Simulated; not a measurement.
# U2Cl8, r2SCAN: a self-consistent calculation at fixed positions

Program: an electronic-structure code (development build), plane waves with its own PAW datasets. The cell matches entry 1530722 of the Crystallography Open Database, at 1.012 times its volume per atom.

## Input

Lengths are in Å, energies in eV and positions fractional. Keys for the starting density, mixing and convergence are left out.

```yaml
crystal:
  lattice:
    - [-4.16711027, 4.16711027, 3.75525814]
    - [4.16711027, -4.16711027, 3.75525814]
    - [4.16711027, 4.16711027, -3.75525814]
  atoms:
    - { symbol: U, position: [0.0, 0.0, 0.0] }
    - { symbol: U, position: [0.75, 0.25, 0.5] }
    - { symbol: Cl, position: [0.2368, 0.9255, 0.3113] }
    - { symbol: Cl, position: [0.6755, 0.8642, 0.1887] }
    - { symbol: Cl, position: [0.6142, 0.9255, 0.6887] }
    - { symbol: Cl, position: [0.6755, 0.4868, 0.8113] }
    - { symbol: Cl, position: [0.5132, 0.3245, 0.1887] }
    - { symbol: Cl, position: [0.0745, 0.7632, 0.6887] }
    - { symbol: Cl, position: [0.1358, 0.3245, 0.8113] }
    - { symbol: Cl, position: [0.0745, 0.3858, 0.3113] }
kpoints:
  mp_grid: { grid: [3, 3, 3], shift: [0.5, 0.5, 0.5] }
magnetization:
  spin_polarized: false
scf:
  occupations: { method: fermi_dirac, width: 0.0251 }
  lower_state_search: standard
hamiltonian:
  pseudopotentials: { kind: paw }
  xc: r2scan
basis:
  ecutwfc: 500
```

## Result

- Free energy: -36885.1649 eV per cell, -3688.5165 eV per atom (its zero depends on the PAW datasets)
- Energy extrapolated to zero smearing: -36885.1362 eV per cell
- Valence electrons: 84
- k-points at the start of the run: 6
- Spin: not polarised

Electrons near each atom are the smooth valence density's integral over a sphere (radii in Å: U 1.40, Cl 1.28). The spheres may overlap, only waves up to 11 Å⁻¹ are summed, and the values aren't ionic charges.

| Atom | Electrons |
|---|---|
| U 1 | 10.73 |
| U 2 | 10.73 |
| Cl 3 | 6.26 |
| Cl 4 | 6.26 |
| Cl 5 | 6.26 |
| Cl 6 | 6.26 |
| Cl 7 | 6.26 |
| Cl 8 | 6.26 |
| Cl 9 | 6.26 |
| Cl 10 | 6.26 |

Long-wave Fourier components of the smooth valence density, as the integral over the cell of the density times exp(-iG·r), in electrons:

| h k l | d, Å | Re | Im |
|---|---|---|---|
| 0 1 0 | 5.579 | 9.36 | -9.36 |
| 0 1 -1 | 5.579 | 9.36 | 9.36 |
| 1 0 0 | 5.579 | 9.36 | 9.36 |
| 1 0 -1 | 5.579 | 9.36 | -9.36 |
| 1 -1 -1 | 4.167 | 21.5 | 0.00 |
| 1 -1 1 | 4.167 | 21.5 | 0.00 |
| 0 1 1 | 3.339 | -0.25 | -0.25 |
| 1 -2 0 | 3.339 | -0.25 | 0.25 |
| 2 -1 -1 | 3.339 | -0.25 | -0.25 |
| 0 1 -2 | 3.339 | -0.25 | 0.25 |
| 1 0 1 | 3.339 | -0.25 | 0.25 |
| 1 0 -2 | 3.339 | -0.25 | -0.25 |
| 1 -2 1 | 3.339 | -0.25 | -0.25 |
| 2 -1 0 | 3.339 | -0.25 | 0.25 |

This state isn't known to be the ground state.
